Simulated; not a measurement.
# LaP, HSE06 with spin-orbit coupling: a self-consistent calculation at fixed positions

Program: an electronic-structure code (development build), plane waves with its own PAW datasets. The cell matches entry 9008659 of the Crystallography Open Database, at 1.034 times its volume per atom.

## Input

Lengths are in Å, energies in eV and positions fractional. Keys for the starting density, mixing and convergence are left out.

```yaml
crystal:
  lattice:
    - [0.0, 3.039765, 3.039765]
    - [3.039765, 0.0, 3.039765]
    - [3.039765, 3.039765, 0.0]
  atoms:
    - { symbol: La, position: [0.0, 0.0, 0.0] }
    - { symbol: P, position: [0.5, 0.5, 0.5] }
kpoints:
  mp_grid: { grid: [3, 3, 3], shift: [0, 0, 0] }
magnetization:
  noncollinear: true
  spin_orbit: true
scf:
  occupations: { method: fermi_dirac, width: 0.0225 }
hamiltonian:
  pseudopotentials: { kind: paw_fr }
  xc: hse06
basis:
  ecutwfc: 420
```

## Result

The hybrid ran on the mesh above. Its free energy and density were then corrected to a 5×5×5 mesh, by adding the change that a PBE run showed between the two meshes.

- Free energy: -7012.6438 eV per cell, -3506.3219 eV per atom (its zero depends on the PAW datasets)
- Valence electrons: 16
- k-points at the start of the run: 4
- Spin: spinor wavefunctions, with every site's spin moment under 0.01 μB

Electrons near each atom are the smooth valence density's integral over a sphere (radii in Å: La 1.40, P 1.39). The spheres may overlap, only waves up to 11 Å⁻¹ are summed, and the values aren't ionic charges.

| Atom | Electrons |
|---|---|
| La 1 | 8.10 |
| P 2 | 4.55 |

Long-wave Fourier components of the smooth valence density, as its integral over the cell times exp(-iG·r), in electrons:

| h k l | d, Å | Re | Im |
|---|---|---|---|
| 0 0 1 | 3.510 | 2.50 | 0.00 |
| 0 1 0 | 3.510 | 2.50 | 0.00 |
| 1 0 0 | 3.510 | 2.50 | 0.00 |
| 1 1 1 | 3.510 | 2.50 | 0.00 |
| 0 1 1 | 3.040 | 5.96 | 0.00 |
| 1 0 1 | 3.040 | 5.96 | 0.00 |
| 1 1 0 | 3.040 | 5.96 | 0.00 |
| 0 1 -1 | 2.149 | 2.30 | 0.00 |
| 1 0 -1 | 2.149 | 2.30 | 0.00 |
| 1 1 2 | 2.149 | 2.30 | 0.00 |
| 1 2 1 | 2.149 | 2.30 | 0.00 |
| 1 -1 0 | 2.149 | 2.30 | 0.00 |
| 2 1 1 | 2.149 | 2.30 | 0.00 |
| 0 1 2 | 1.833 | 0.97 | 0.00 |

This state isn't known to be the ground state.
